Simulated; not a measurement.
# Cu2I2, r2SCAN0: a self-consistent calculation at fixed positions

Program: an electronic-structure code (development build), plane waves with its own PAW datasets. The cell is strained, with displaced atoms. It was generated, and needn't be a real material.

## Input

Lengths are in Å, energies in eV and positions fractional. Keys for the starting density, mixing and convergence are left out.

```yaml
crystal:
  lattice:
    - [-3.072493, 5.976478, 2.9729]
    - [3.058137, -0.050536, 3.059616]
    - [2.974759, 2.922952, 0.032841]
  atoms:
    - { symbol: Cu, position: [0.994258, 0.03806, 0.951806], spin: 1.0 }
    - { symbol: Cu, position: [0.50783, 0.476816, 0.000925], spin: 1.0 }
    - { symbol: I, position: [0.124693, 0.325549, 0.287682], spin: 0.0 }
    - { symbol: I, position: [0.617391, 0.887862, 0.25205], spin: 0.0 }
kpoints:
  mp_grid: { grid: [2, 3, 3], shift: [0, 0, 0] }
magnetization:
  spin_polarized: true
scf:
  occupations: { method: fermi_dirac }
hamiltonian:
  pseudopotentials: { kind: paw }
  xc: r2scan0
basis:
  ecutwfc: 500
```

## Result

The hybrid ran on the mesh above. Its free energy and density were then corrected to a 3×5×5 mesh, by adding the change that an r2SCAN run showed between the two meshes.

- Free energy: -28315.6014 eV per cell, -7078.9003 eV per atom (its zero depends on the PAW datasets)
- Valence electrons: 72
- k-points at the start of the run: 10
- Spin: collinear, with every site's spin moment under 0.01 μB

Electrons near each atom are the smooth valence density's integral over a sphere (radii in Å: Cu 1.40, I 1.40). The spheres may overlap, only waves up to 11 Å⁻¹ are summed, and the values aren't ionic charges.

| Atom | Electrons |
|---|---|
| Cu 1 | 18.67 |
| Cu 2 | 18.56 |
| I 3 | 15.27 |
| I 4 | 15.25 |

Long-wave Fourier components of the smooth valence density, as its integral over the cell times exp(-iG·r), in electrons:

| h k l | d, Å | Re | Im |
|---|---|---|---|
| 1 0 0 | 6.938 | -0.46 | 1.01 |
| 0 1 0 | 3.675 | 3.31 | -8.92 |
| 0 1 1 | 3.628 | -1.29 | -2.55 |
| 1 0 1 | 3.556 | -2.86 | 8.48 |
| 1 -1 0 | 3.535 | 32.3 | 23.5 |
| 2 0 0 | 3.469 | 32.0 | -23.0 |
| 1 1 1 | 3.456 | 30.5 | 25.5 |
| 0 0 1 | 3.407 | 27.3 | -17.5 |
| 1 1 0 | 3.021 | 9.18 | -4.38 |
| 1 -1 -1 | 3.018 | 8.91 | -3.91 |
| 2 0 1 | 2.967 | 8.34 | 5.34 |
| 2 -1 0 | 2.800 | 2.71 | 4.41 |
| 2 1 1 | 2.742 | -0.65 | 1.80 |
| 1 0 -1 | 2.724 | -1.83 | -2.15 |

This state isn't known to be the ground state.
